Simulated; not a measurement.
# O10V4Li2, r2SCAN: a self-consistent calculation at fixed positions

Program: an electronic-structure code (development build), plane waves with its own PAW datasets. The cell is strained, with displaced atoms. It was generated, and needn't be a real material.

## Input

Lengths are in Å, energies in eV and positions fractional. Keys for the starting density, mixing and convergence are left out.

```yaml
crystal:
  lattice:
    - [-11.51610406, 0.02885222, 0.08717782]
    - [-0.00125438, -5.07220401, 1.85052056]
    - [-0.02667559, 5.08164195, 1.87647605]
  atoms:
    - { symbol: O, position: [0.86908577, 0.95253307, 0.04360095] }
    - { symbol: O, position: [0.12440681, 0.05519831, 0.97165659] }
    - { symbol: O, position: [0.37030638, 0.04609339, 0.94577909] }
    - { symbol: O, position: [0.62188954, 0.9223439, 0.04238902] }
    - { symbol: V, position: [0.59934983, 0.81118529, 0.21897789] }
    - { symbol: V, position: [0.40100976, 0.20819507, 0.78032433] }
    - { symbol: V, position: [0.10044988, 0.19413606, 0.77709843] }
    - { symbol: V, position: [0.90098201, 0.81417544, 0.21237431] }
    - { symbol: O, position: [0.92050428, 0.24323165, 0.7588678] }
    - { symbol: O, position: [0.07553027, 0.75546585, 0.2320632] }
    - { symbol: O, position: [0.42809673, 0.76373684, 0.2402407] }
    - { symbol: O, position: [0.57584787, 0.23001284, 0.75513402] }
    - { symbol: Li, position: [0.25039938, 0.8716907, 0.0871549] }
    - { symbol: Li, position: [0.75072305, 0.12459271, 0.89369031] }
    - { symbol: O, position: [0.7523692, 0.70132534, 0.27581105] }
    - { symbol: O, position: [0.25202652, 0.28497371, 0.72185066] }
kpoints:
  mp_grid: { grid: [2, 5, 5], shift: [0.0, 0.0, 0.0] }
magnetization:
  spin_polarized: false
scf:
  occupations: { method: fermi_dirac }
  lower_state_search: "off"
hamiltonian:
  pseudopotentials: { kind: paw }
  xc: r2scan
basis:
  ecutwfc: 500
```

## Result

- Free energy: -17777.1185 eV per cell, -1111.0699 eV per atom (its zero depends on the PAW datasets)
- Energy extrapolated to zero smearing: -17777.0364 eV per cell
- Valence electrons: 118
- k-points at the start of the run: 26
- Spin: not polarised

Electrons near each atom are the smooth valence density's integral over a sphere (radii in Å: O 0.95, V 1.40, Li 1.40). The spheres may overlap, only waves up to 11 Å⁻¹ are summed, and the values aren't ionic charges.

| Atom | Electrons |
|---|---|
| O 1 | 5.72 |
| O 2 | 5.60 |
| O 3 | 5.62 |
| O 4 | 5.91 |
| V 5 | 14.30 |
| V 6 | 13.49 |
| V 7 | 13.21 |
| V 8 | 13.65 |
| O 9 | 5.72 |
| O 10 | 5.73 |
| O 11 | 5.76 |
| O 12 | 5.75 |
| Li 13 | 2.87 |
| Li 14 | 2.88 |
| O 15 | 5.70 |
| O 16 | 5.74 |

Long-wave Fourier components of the smooth valence density, as its integral over the cell times exp(-iG·r), in electrons:

| h k l | d, Å | Re | Im |
|---|---|---|---|
| 1 0 0 | 11.515 | -0.23 | 0.14 |
| 2 0 0 | 5.758 | 10.3 | 0.28 |
| 0 1 -1 | 5.077 | -49.2 | 2.65 |
| 1 -1 1 | 4.654 | 12.5 | 0.24 |
| 1 1 -1 | 4.637 | -9.87 | -0.27 |
| 3 0 0 | 3.838 | -1.22 | 0.22 |
| 2 -1 1 | 3.817 | -13.4 | -1.19 |
| 2 1 -1 | 3.799 | -13.4 | 1.42 |
| 0 0 1 | 3.504 | 28.8 | 0.20 |
| 0 1 0 | 3.493 | 32.2 | 0.13 |
| 1 0 1 | 3.367 | 22.7 | -0.48 |
| 1 1 0 | 3.354 | -21.4 | -0.27 |
| 1 0 -1 | 3.338 | -21.5 | 0.58 |
| 1 -1 0 | 3.331 | 21.7 | 0.91 |

This state isn't known to be the ground state.
